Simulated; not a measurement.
# SbV, r2SCAN: a self-consistent calculation at fixed positions

Program: an electronic-structure code (development build), plane waves with its own PAW datasets. The cell is a crystal's, with a point defect. It was generated, and needn't be a real material.

## Input

Lengths are in Å, energies in eV and positions fractional. Keys for the starting density, mixing and convergence are left out.

```yaml
crystal:
  lattice:
    - [0.025717, 3.033977, 2.987161]
    - [3.142575, 0.053568, 2.959311]
    - [3.218214, 3.081766, -0.022072]
  atoms:
    - { symbol: Sb, position: [0.252637, 0.255952, 0.243554] }
    - { symbol: V, position: [0.994527, 0.008675, 0.999425] }
kpoints:
  mp_grid: { grid: [5, 5, 5], shift: [0.5, 0.5, 0.5] }
magnetization:
  spin_polarized: false
scf:
  occupations: { method: gaussian, width: 0.0124 }
  lower_state_search: "off"
hamiltonian:
  pseudopotentials: { kind: paw }
  xc: r2scan
basis:
  ecutwfc: 500
```

## Result

- Free energy: -9414.4487 eV per cell, -4707.2243 eV per atom (its zero depends on the PAW datasets)
- Energy extrapolated to zero smearing: -9414.4484 eV per cell
- Valence electrons: 28
- k-points at the start of the run: 63
- Spin: not polarised

Electrons near each atom are the smooth valence density's integral over a sphere (radii in Å: Sb 1.40, V 1.40). The spheres may overlap, only waves up to 11 Å⁻¹ are summed, and the values aren't ionic charges.

| Atom | Electrons |
|---|---|
| Sb 1 | 13.33 |
| V 2 | 11.93 |

Long-wave Fourier components of the smooth valence density, as its integral over the cell times exp(-iG·r), in electrons:

| h k l | d, Å | Re | Im |
|---|---|---|---|
| 0 0 1 | 3.585 | 9.65 | -10.1 |
| 1 1 1 | 3.552 | 9.33 | 9.96 |
| 1 0 0 | 3.514 | 8.96 | -9.71 |
| 0 1 0 | 3.472 | 8.68 | -10.4 |
| 0 1 1 | 3.166 | -0.75 | -0.47 |
| 1 0 1 | 3.030 | -0.65 | 0.09 |
| 1 1 0 | 2.984 | -0.60 | 0.33 |
| 1 1 2 | 2.226 | 13.1 | 0.10 |
| 1 0 -1 | 2.189 | 12.8 | -0.18 |
| 1 -1 0 | 2.154 | 12.6 | 0.69 |
| 1 2 1 | 2.154 | 12.6 | -0.77 |
| 2 1 1 | 2.128 | 12.5 | -0.08 |
| 0 1 -1 | 2.124 | 12.4 | -0.85 |
| 0 1 2 | 1.917 | 5.17 | 5.18 |

This state isn't known to be the ground state.
